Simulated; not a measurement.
# Na6Cl4Br2, LDA: a self-consistent calculation at fixed positions

Program: an electronic-structure code (development build), plane waves with its own PAW datasets. The cell is a known structure type with other elements put in, at an estimated volume. It was generated, and needn't be a real material.

## Input

Lengths are in Å, energies in eV and positions fractional. Keys for the starting density, mixing and convergence are left out.

```yaml
crystal:
  lattice:
    - [4.109799, 0.0, 0.0]
    - [0.000447, 10.634711, 0.0]
    - [-9.0e-06, -0.008762, 8.238258]
  atoms:
    - { symbol: Na, position: [0.5, 0.99876, 0.57027] }
    - { symbol: Na, position: [0.99997, 0.2763, 0.33744] }
    - { symbol: Na, position: [3.0e-05, 0.72427, 0.3045] }
    - { symbol: Na, position: [0.5, 0.00125, 0.07027] }
    - { symbol: Na, position: [3.0e-05, 0.72371, 0.83678] }
    - { symbol: Na, position: [0.99998, 0.27571, 0.80523] }
    - { symbol: Cl, position: [0.50003, 0.69829, 0.57019] }
    - { symbol: Cl, position: [0.49997, 0.30171, 0.07094] }
    - { symbol: Cl, position: [0.0, 0.00024, 0.32021] }
    - { symbol: Cl, position: [0.0, 0.99976, 0.82021] }
    - { symbol: Br, position: [0.50003, 0.72721, 0.07038] }
    - { symbol: Br, position: [0.49997, 0.27279, 0.57107] }
kpoints:
  mp_grid: { grid: [5, 2, 3], shift: [0.5, 0.0, 0.0] }
magnetization:
  spin_polarized: false
scf:
  occupations: { method: cold, width: 0.0556 }
  lower_state_search: "off"
hamiltonian:
  pseudopotentials: { kind: paw }
  xc: lda
total_charge: 2
basis:
  ecutwfc: 420
```

## Result

- Free energy: -18381.0318 eV per cell, -1531.7526 eV per atom (its zero depends on the PAW datasets)
- Energy extrapolated to zero smearing: -18381.0311 eV per cell
- Valence electrons: 94
- k-points at the start of the run: 16
- Spin: not polarised

Electrons near each atom are the smooth valence density's integral over a sphere (radii in Å: Na 1.40, Cl 1.28, Br 1.40). The spheres may overlap, only waves up to 11 Å⁻¹ are summed, and the values aren't ionic charges.

| Atom | Electrons |
|---|---|
| Na 1 | 8.18 |
| Na 2 | 8.19 |
| Na 3 | 8.19 |
| Na 4 | 8.18 |
| Na 5 | 8.19 |
| Na 6 | 8.19 |
| Cl 7 | 5.98 |
| Cl 8 | 5.98 |
| Cl 9 | 6.06 |
| Cl 10 | 6.06 |
| Br 11 | 5.95 |
| Br 12 | 5.95 |

Long-wave Fourier components of the smooth valence density, as its integral over the cell times exp(-iG·r), in electrons:

| h k l | d, Å | Re | Im |
|---|---|---|---|
| 0 1 0 | 10.635 | 18.9 | 0.00 |
| 0 1 -1 | 6.516 | -1.34 | 2.80 |
| 0 1 1 | 6.509 | 1.34 | 2.81 |
| 0 2 0 | 5.317 | -21.8 | 0.00 |
| 0 2 -1 | 4.470 | -1.10 | 2.15 |
| 0 2 1 | 4.465 | 1.08 | 2.13 |
| 0 0 2 | 4.119 | -3.22 | 4.18 |
| 1 0 0 | 4.110 | 5.93 | 0.00 |
| 0 1 -2 | 3.842 | 3.50 | 4.33 |
| 0 1 2 | 3.840 | 3.57 | -4.40 |
| 1 1 0 | 3.834 | -5.75 | 0.00 |
| 1 -1 0 | 3.833 | -5.75 | 0.00 |
| 0 3 0 | 3.545 | 45.9 | 0.00 |
| 1 1 -1 | 3.476 | -1.58 | 3.33 |

This state isn't known to be the ground state.
